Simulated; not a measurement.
# HGaSnCa, PBE: a self-consistent calculation at fixed positions

Program: an electronic-structure code (development build), plane waves with its own PAW datasets. The cell is a known structure type with other elements put in, then strained and with its atoms displaced. It was generated, and needn't be a real material.

## Input

Lengths are in Å, energies in eV and positions fractional. Keys for the starting density, mixing and convergence are left out.

```yaml
crystal:
  lattice:
    - [2.140398, 3.706549, -1.4e-05]
    - [-2.140001, 3.706321, -0.000271]
    - [0.000291, -0.000186, 4.849088]
  atoms:
    - { symbol: H, position: [0.641882, 0.664609, 0.97996] }
    - { symbol: Ga, position: [0.350645, 0.273806, 0.408852] }
    - { symbol: Sn, position: [0.667015, 0.678315, 0.626491] }
    - { symbol: Ca, position: [0.026121, 0.989517, 0.003204] }
kpoints:
  mp_grid: { grid: [5, 5, 4], shift: [0.0, 0.0, 0.0] }
magnetization:
  spin_polarized: false
scf:
  occupations: { method: fermi_dirac }
  lower_state_search: "off"
hamiltonian:
  pseudopotentials: { kind: paw }
  xc: pbe
basis:
  ecutwfc: 420
```

## Result

- Free energy: -11640.3125 eV per cell, -2910.0781 eV per atom (its zero depends on the PAW datasets)
- Energy extrapolated to zero smearing: -11640.3070 eV per cell
- Valence electrons: 38
- k-points at the start of the run: 51
- Spin: not polarised

Electrons near each atom are the smooth valence density's integral over a sphere (radii in Å: H 0.66, Ga 1.40, Sn 1.40, Ca 1.40). The spheres may overlap, only waves up to 11 Å⁻¹ are summed, and the values aren't ionic charges.

| Atom | Electrons |
|---|---|
| H 1 | 0.69 |
| Ga 2 | 12.15 |
| Sn 3 | 12.57 |
| Ca 4 | 8.49 |

Long-wave Fourier components of the smooth valence density, as its integral over the cell times exp(-iG·r), in electrons:

| h k l | d, Å | Re | Im |
|---|---|---|---|
| 0 0 1 | 4.849 | -8.64 | 1.84 |
| 1 0 0 | 3.707 | -4.84 | -0.35 |
| 0 1 0 | 3.707 | 0.40 | -0.30 |
| 1 1 0 | 3.706 | -6.38 | -2.16 |
| 1 0 1 | 2.945 | 3.23 | 0.70 |
| 0 1 -1 | 2.945 | 18.8 | 5.21 |
| 1 0 -1 | 2.945 | 21.2 | 0.91 |
| 1 1 -1 | 2.945 | 5.51 | -1.96 |
| 0 1 1 | 2.945 | -1.37 | 1.42 |
| 1 1 1 | 2.945 | 22.0 | -1.70 |
| 0 0 2 | 2.425 | 8.30 | 0.50 |
| 1 -1 0 | 2.140 | 16.4 | -3.80 |
| 2 1 0 | 2.140 | 17.1 | -0.15 |
| 1 2 0 | 2.140 | 15.8 | 3.47 |

This state isn't known to be the ground state.
